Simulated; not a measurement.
# BaRbO6Cl2, PBE: a self-consistent calculation at fixed positions

Program: an electronic-structure code (development build), plane waves with its own PAW datasets. The cell is a crystal's, with a point defect. It was generated, and needn't be a real material.

## Input

Lengths are in Å, energies in eV and positions fractional. Keys for the starting density, mixing and convergence are left out.

```yaml
crystal:
  lattice:
    - [5.901964, 3.415056, 5.301899]
    - [-2.941022, 1.712116, 2.636852]
    - [0.008953, -3.413763, 2.640104]
  atoms:
    - { symbol: Ba, position: [0.996124, 0.007528, 0.020599] }
    - { symbol: Rb, position: [0.515653, 0.028033, 0.019057] }
    - { symbol: O, position: [0.242453, 0.130579, 0.513665] }
    - { symbol: O, position: [0.755013, 0.141634, 0.528521] }
    - { symbol: O, position: [0.265015, 0.559197, 0.128094] }
    - { symbol: O, position: [0.762547, 0.538259, 0.160481] }
    - { symbol: O, position: [0.075457, 0.5489, 0.511633] }
    - { symbol: O, position: [0.56881, 0.542769, 0.503902] }
    - { symbol: Cl, position: [0.223918, 0.454826, 0.436658] }
    - { symbol: Cl, position: [0.741399, 0.425988, 0.439922] }
kpoints:
  mp_grid: { grid: [2, 4, 4], shift: [0.5, 0.5, 0.0] }
magnetization:
  spin_polarized: false
scf:
  occupations: { method: methfessel_paxton, width: 0.0149 }
hamiltonian:
  pseudopotentials: { kind: paw }
  xc: pbe
basis:
  ecutwfc: 420
```

## Result

- Free energy: -14764.3136 eV per cell, -1476.4314 eV per atom (its zero depends on the PAW datasets)
- Energy extrapolated to zero smearing: -14764.3136 eV per cell
- Valence electrons: 69
- k-points at the start of the run: 16
- Spin: not polarised

Electrons near each atom are the smooth valence density's integral over a sphere (radii in Å: Ba 1.40, Rb 1.40, O 0.95, Cl 1.28). The spheres may overlap, only waves up to 11 Å⁻¹ are summed, and the values aren't ionic charges.

| Atom | Electrons |
|---|---|
| Ba 1 | 7.46 |
| Rb 2 | 7.48 |
| O 3 | 6.03 |
| O 4 | 6.36 |
| O 5 | 6.04 |
| O 6 | 6.33 |
| O 7 | 6.19 |
| O 8 | 5.84 |
| Cl 9 | 10.60 |
| Cl 10 | 11.31 |

Long-wave Fourier components of the smooth valence density, as its integral over the cell times exp(-iG·r), in electrons:

| h k l | d, Å | Re | Im |
|---|---|---|---|
| 1 0 0 | 8.603 | 1.50 | 0.80 |
| 2 0 0 | 4.301 | -11.6 | -9.31 |
| 0 0 1 | 4.300 | -11.7 | -11.0 |
| 0 1 0 | 4.289 | -10.5 | -6.21 |
| 1 0 1 | 3.943 | -0.85 | 0.07 |
| 1 1 0 | 3.939 | 1.61 | 0.87 |
| 1 0 -1 | 3.757 | -1.46 | -0.11 |
| 1 -1 0 | 3.746 | -2.00 | 0.14 |
| 2 0 1 | 3.138 | 13.0 | 16.2 |
| 2 1 0 | 3.137 | 12.3 | 12.9 |
| 0 1 1 | 3.123 | 13.2 | 15.5 |
| 1 1 1 | 3.024 | -1.74 | 1.78 |
| 0 1 -1 | 2.957 | 8.38 | -1.13 |
| 2 0 -1 | 2.953 | 9.96 | 1.37 |

This state isn't known to be the ground state.
